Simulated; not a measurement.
# Se2S6Pd2, PBEsol: a self-consistent calculation at fixed positions

Program: an electronic-structure code (development build), plane waves with its own PAW datasets. The cell is a crystal's, with a point defect. It was generated, and needn't be a real material.

## Input

Lengths are in Å, energies in eV and positions fractional. Keys for the starting density, mixing and convergence are left out.

```yaml
crystal:
  lattice:
    - [4.443636, 0.004948, 0.005086]
    - [0.008165, 7.336796, 0.006177]
    - [-0.771347, 0.004972, 6.931174]
  atoms:
    - { symbol: Se, position: [0.559311, 0.246291, 0.325387] }
    - { symbol: Se, position: [0.436084, 0.750137, 0.675039] }
    - { symbol: S, position: [0.003069, 0.994637, 0.000675] }
    - { symbol: Pd, position: [0.996952, 0.502529, 0.997278] }
    - { symbol: S, position: [0.298621, 0.039669, 0.293197] }
    - { symbol: S, position: [0.702387, 0.542843, 0.707253] }
    - { symbol: S, position: [0.706104, 0.961063, 0.716762] }
    - { symbol: S, position: [0.308594, 0.4553, 0.287277] }
    - { symbol: S, position: [0.703002, 0.249439, 0.059541] }
    - { symbol: Pd, position: [0.294076, 0.74449, 0.945095] }
kpoints:
  mp_grid: { grid: [4, 3, 3], shift: [0.0, 0.5, 0.5] }
magnetization:
  spin_polarized: false
scf:
  occupations: { method: fermi_dirac, width: 0.0142 }
  lower_state_search: "off"
hamiltonian:
  pseudopotentials: { kind: paw }
  xc: pbesol
basis:
  ecutwfc: 420
```

## Result

- Free energy: -29963.4481 eV per cell, -2996.3448 eV per atom (its zero depends on the PAW datasets)
- Energy extrapolated to zero smearing: -29963.4481 eV per cell
- Valence electrons: 104
- k-points at the start of the run: 19
- Spin: not polarised

Electrons near each atom are the smooth valence density's integral over a sphere (radii in Å: Se 1.40, S 1.32, Pd 1.40). The spheres may overlap, only waves up to 11 Å⁻¹ are summed, and the values aren't ionic charges.

| Atom | Electrons |
|---|---|
| Se 1 | 16.34 |
| Se 2 | 16.40 |
| S 3 | 5.41 |
| Pd 4 | 17.64 |
| S 5 | 5.76 |
| S 6 | 5.77 |
| S 7 | 5.66 |
| S 8 | 5.82 |
| S 9 | 5.63 |
| Pd 10 | 17.88 |

Long-wave Fourier components of the smooth valence density, as its integral over the cell times exp(-iG·r), in electrons:

| h k l | d, Å | Re | Im |
|---|---|---|---|
| 0 1 0 | 7.337 | -11.6 | 11.8 |
| 0 0 1 | 6.932 | 23.4 | 4.07 |
| 0 1 1 | 5.043 | -46.7 | 9.98 |
| 0 1 -1 | 5.035 | 24.0 | 11.3 |
| 1 0 0 | 4.417 | -15.7 | -10.2 |
| 1 0 -1 | 3.925 | 23.7 | -8.56 |
| 1 1 0 | 3.788 | 12.0 | -1.87 |
| 1 -1 0 | 3.780 | -31.8 | 2.18 |
| 0 2 0 | 3.668 | -12.2 | -1.64 |
| 1 0 1 | 3.553 | 24.3 | -8.78 |
| 0 0 2 | 3.466 | 3.28 | 6.72 |
| 1 1 -1 | 3.462 | -19.9 | -5.16 |
| 1 -1 -1 | 3.459 | 1.14 | 6.03 |
| 0 2 1 | 3.245 | 8.78 | -3.64 |

This state isn't known to be the ground state.
